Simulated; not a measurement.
# PdTl2Cl6, PBE: a self-consistent calculation at fixed positions

Program: an electronic-structure code (development build), plane waves with its own PAW datasets. The cell is disordered. It was generated, and needn't be a real material.

## Input

Lengths are in Å, energies in eV and positions fractional. Keys for the starting density, mixing and convergence are left out.

```yaml
crystal:
  lattice:
    - [5.734674, 0.785625, -0.714008]
    - [0.988143, 5.926604, 0.924725]
    - [0.636081, 0.69218, 7.623652]
  atoms:
    - { symbol: Pd, position: [0.789347, 0.44387, 0.670325] }
    - { symbol: Tl, position: [0.327933, 0.563583, 0.317555] }
    - { symbol: Tl, position: [0.20427, 0.870932, 0.647809] }
    - { symbol: Cl, position: [0.648249, 0.050973, 0.533428] }
    - { symbol: Cl, position: [0.768016, 0.775232, 0.281436] }
    - { symbol: Cl, position: [0.307189, 0.108243, 0.195586] }
    - { symbol: Cl, position: [0.336403, 0.315603, 0.823689] }
    - { symbol: Cl, position: [0.803611, 0.264072, 0.20202] }
    - { symbol: Cl, position: [0.963925, 0.63113, 0.97859] }
kpoints:
  mp_grid: { grid: [3, 3, 3], shift: [0.5, 0.0, 0.5] }
magnetization:
  spin_polarized: false
scf:
  occupations: { method: fermi_dirac }
  lower_state_search: "off"
hamiltonian:
  pseudopotentials: { kind: paw }
  xc: pbe
basis:
  ecutwfc: 420
```

## Result

- Free energy: -36337.5132 eV per cell, -4037.5015 eV per atom (its zero depends on the PAW datasets)
- Energy extrapolated to zero smearing: -36337.3012 eV per cell
- Valence electrons: 86
- k-points at the start of the run: 14
- Spin: not polarised

Electrons near each atom are the smooth valence density's integral over a sphere (radii in Å: Pd 1.40, Tl 1.40, Cl 1.28). The spheres may overlap, only waves up to 11 Å⁻¹ are summed, and the values aren't ionic charges.

| Atom | Electrons |
|---|---|
| Pd 1 | 16.73 |
| Tl 2 | 11.11 |
| Tl 3 | 11.09 |
| Cl 4 | 6.06 |
| Cl 5 | 6.00 |
| Cl 6 | 6.02 |
| Cl 7 | 6.03 |
| Cl 8 | 5.98 |
| Cl 9 | 6.02 |

Long-wave Fourier components of the smooth valence density, as its integral over the cell times exp(-iG·r), in electrons:

| h k l | d, Å | Re | Im |
|---|---|---|---|
| 0 0 1 | 7.393 | -13.8 | 3.01 |
| 0 1 0 | 5.631 | -13.0 | -0.33 |
| 1 0 0 | 5.581 | 1.54 | 2.64 |
| 0 1 1 | 5.209 | 1.33 | -8.26 |
| 1 1 0 | 4.701 | 3.74 | -4.09 |
| 1 0 -1 | 4.695 | 9.98 | -10.6 |
| 1 0 1 | 4.247 | 0.14 | 2.41 |
| 1 1 1 | 4.241 | 1.40 | 7.47 |
| 0 1 -1 | 3.990 | -4.68 | 0.88 |
| 1 1 -1 | 3.740 | -22.7 | 2.94 |
| 0 0 2 | 3.696 | -20.5 | -13.6 |
| 0 1 2 | 3.563 | 4.50 | -1.55 |
| 1 -1 0 | 3.491 | -10.4 | -14.2 |
| 1 -1 -1 | 3.486 | -12.7 | 7.67 |

This state isn't known to be the ground state.
